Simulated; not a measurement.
# Eu2F4, PBE +U: a self-consistent calculation at fixed positions

Program: an electronic-structure code (development build), plane waves with its own PAW datasets. The cell is a known structure type with other elements put in, at an estimated volume. It was generated, and needn't be a real material.

## Input

Lengths are in Å, energies in eV and positions fractional. Keys for the starting density, mixing and convergence are left out.

```yaml
crystal:
  lattice:
    - [2.96981509, 2.96981509, 0.0]
    - [-2.96981509, 2.96981509, 0.0]
    - [0.0, 0.0, 5.93963018]
  atoms:
    - { symbol: Eu, position: [0.0, 0.0, 0.0], spin: 7.0 }
    - { symbol: Eu, position: [0.5, 0.5, 0.5], spin: -7.0 }
    - { symbol: F, position: [0.5, 0.0, 0.25] }
    - { symbol: F, position: [0.0, 0.5, 0.75] }
    - { symbol: F, position: [0.5, 0.0, 0.75] }
    - { symbol: F, position: [0.0, 0.5, 0.25] }
kpoints:
  mp_grid: { grid: [4, 4, 3], shift: [0.0, 0.0, 0.0] }
magnetization:
  spin_polarized: true
scf:
  occupations: { method: fermi_dirac }
hamiltonian:
  pseudopotentials: { kind: paw }
  xc: pbe
  hubbard:
    projectors: all-electron-ortho-atomic
    sites: [{ species: Eu, l: f, u_eff: 4.7 }]
basis:
  ecutwfc: 420
```

## Result

- Free energy: -20777.6918 eV per cell, -3462.9486 eV per atom (its zero depends on the PAW datasets)
- Energy extrapolated to zero smearing: -20777.6918 eV per cell
- Valence electrons: 62
- k-points at the start of the run: 12
- Spin: collinear
- Total spin moment of the cell: about 0.0 μB

Electrons near each atom are the smooth valence density's integral over a sphere (radii in Å: Eu 1.40, F 0.96). The spheres may overlap, only waves up to 11 Å⁻¹ are summed, and the values aren't ionic charges. The spin moments are the program's own, from other spheres that don't overlap.

| Atom | Electrons | Spin moment, μB |
|---|---|---|
| Eu 1 | 14.83 | 6.80 |
| Eu 2 | 14.83 | -6.80 |
| F 3 | 6.71 | 0.00 |
| F 4 | 6.71 | 0.00 |
| F 5 | 6.71 | 0.00 |
| F 6 | 6.71 | 0.00 |

Long-wave Fourier components of the smooth valence density, as its integral over the cell times exp(-iG·r), in electrons:

| h k l | d, Å | Re | Im |
|---|---|---|---|
| 0 1 1 | 3.429 | 22.0 | 0.00 |
| 0 1 -1 | 3.429 | 22.0 | 0.00 |
| 1 0 1 | 3.429 | 22.0 | 0.00 |
| 1 0 -1 | 3.429 | 22.0 | 0.00 |
| 0 0 2 | 2.970 | -2.53 | 0.00 |
| 1 1 0 | 2.970 | -2.53 | 0.00 |
| 1 -1 0 | 2.970 | -2.53 | 0.00 |
| 0 2 0 | 2.100 | 30.0 | 0.00 |
| 1 1 2 | 2.100 | 30.0 | 0.00 |
| 1 1 -2 | 2.100 | 30.0 | 0.00 |
| 1 -1 2 | 2.100 | 30.0 | 0.00 |
| 1 -1 -2 | 2.100 | 30.0 | 0.00 |
| 2 0 0 | 2.100 | 30.0 | 0.00 |
| 1 2 1 | 1.791 | 10.0 | 0.00 |

This state isn't known to be the ground state.
